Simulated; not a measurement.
# K2OsBr6, r2SCAN: a self-consistent calculation at fixed positions

Program: an electronic-structure code (development build), plane waves with its own PAW datasets. The cell is a known structure type with other elements put in, at an estimated volume. It was generated, and needn't be a real material.

## Input

Lengths are in Å, energies in eV and positions fractional. Keys for the starting density, mixing and convergence are left out.

```yaml
crystal:
  lattice:
    - [0.0, 5.133381, 5.133381]
    - [5.133381, 0.0, 5.133381]
    - [5.133381, 5.133381, 0.0]
  atoms:
    - { symbol: K, position: [0.25, 0.25, 0.25] }
    - { symbol: K, position: [0.75, 0.75, 0.75] }
    - { symbol: Os, position: [0.0, 0.0, 0.0] }
    - { symbol: Br, position: [0.757, 0.243, 0.243] }
    - { symbol: Br, position: [0.243, 0.757, 0.243] }
    - { symbol: Br, position: [0.243, 0.757, 0.757] }
    - { symbol: Br, position: [0.757, 0.243, 0.757] }
    - { symbol: Br, position: [0.243, 0.243, 0.757] }
    - { symbol: Br, position: [0.757, 0.757, 0.243] }
kpoints:
  mp_grid: { grid: [3, 3, 3], shift: [0.0, 0.0, 0.0] }
magnetization:
  spin_polarized: false
scf:
  occupations: { method: cold, width: 0.1075 }
  lower_state_search: "off"
hamiltonian:
  pseudopotentials: { kind: paw }
  xc: r2scan
basis:
  ecutwfc: 500
```

## Result

- Free energy: -31248.8204 eV per cell, -3472.0912 eV per atom (its zero depends on the PAW datasets)
- Energy extrapolated to zero smearing: -31248.8105 eV per cell
- Valence electrons: 76
- k-points at the start of the run: 4
- Spin: not polarised

Electrons near each atom are the smooth valence density's integral over a sphere (radii in Å: K 1.40, Os 1.40, Br 1.40). The spheres may overlap, only waves up to 11 Å⁻¹ are summed, and the values aren't ionic charges.

| Atom | Electrons |
|---|---|
| K 1 | 7.79 |
| K 2 | 7.79 |
| Os 3 | 14.73 |
| Br 4 | 6.13 |
| Br 5 | 6.13 |
| Br 6 | 6.13 |
| Br 7 | 6.13 |
| Br 8 | 6.13 |
| Br 9 | 6.13 |

Long-wave Fourier components of the smooth valence density, as its integral over the cell times exp(-iG·r), in electrons:

| h k l | d, Å | Re | Im |
|---|---|---|---|
| 0 1 0 | 5.928 | 15.0 | 0.00 |
| 1 0 0 | 5.928 | 15.0 | 0.00 |
| 1 1 1 | 5.928 | 15.0 | 0.00 |
| 0 0 1 | 5.928 | 15.0 | 0.00 |
| 0 1 1 | 5.133 | 9.25 | 0.00 |
| 1 0 1 | 5.133 | 9.25 | 0.00 |
| 1 1 0 | 5.133 | 9.25 | 0.00 |
| 1 -1 0 | 3.630 | 14.5 | 0.00 |
| 0 1 -1 | 3.630 | 14.5 | 0.00 |
| 1 0 -1 | 3.630 | 14.5 | 0.00 |
| 1 2 1 | 3.630 | 14.5 | 0.00 |
| 2 1 1 | 3.630 | 14.5 | 0.00 |
| 1 1 2 | 3.630 | 14.5 | 0.00 |
| 0 1 2 | 3.095 | 9.04 | 0.00 |

This state isn't known to be the ground state.
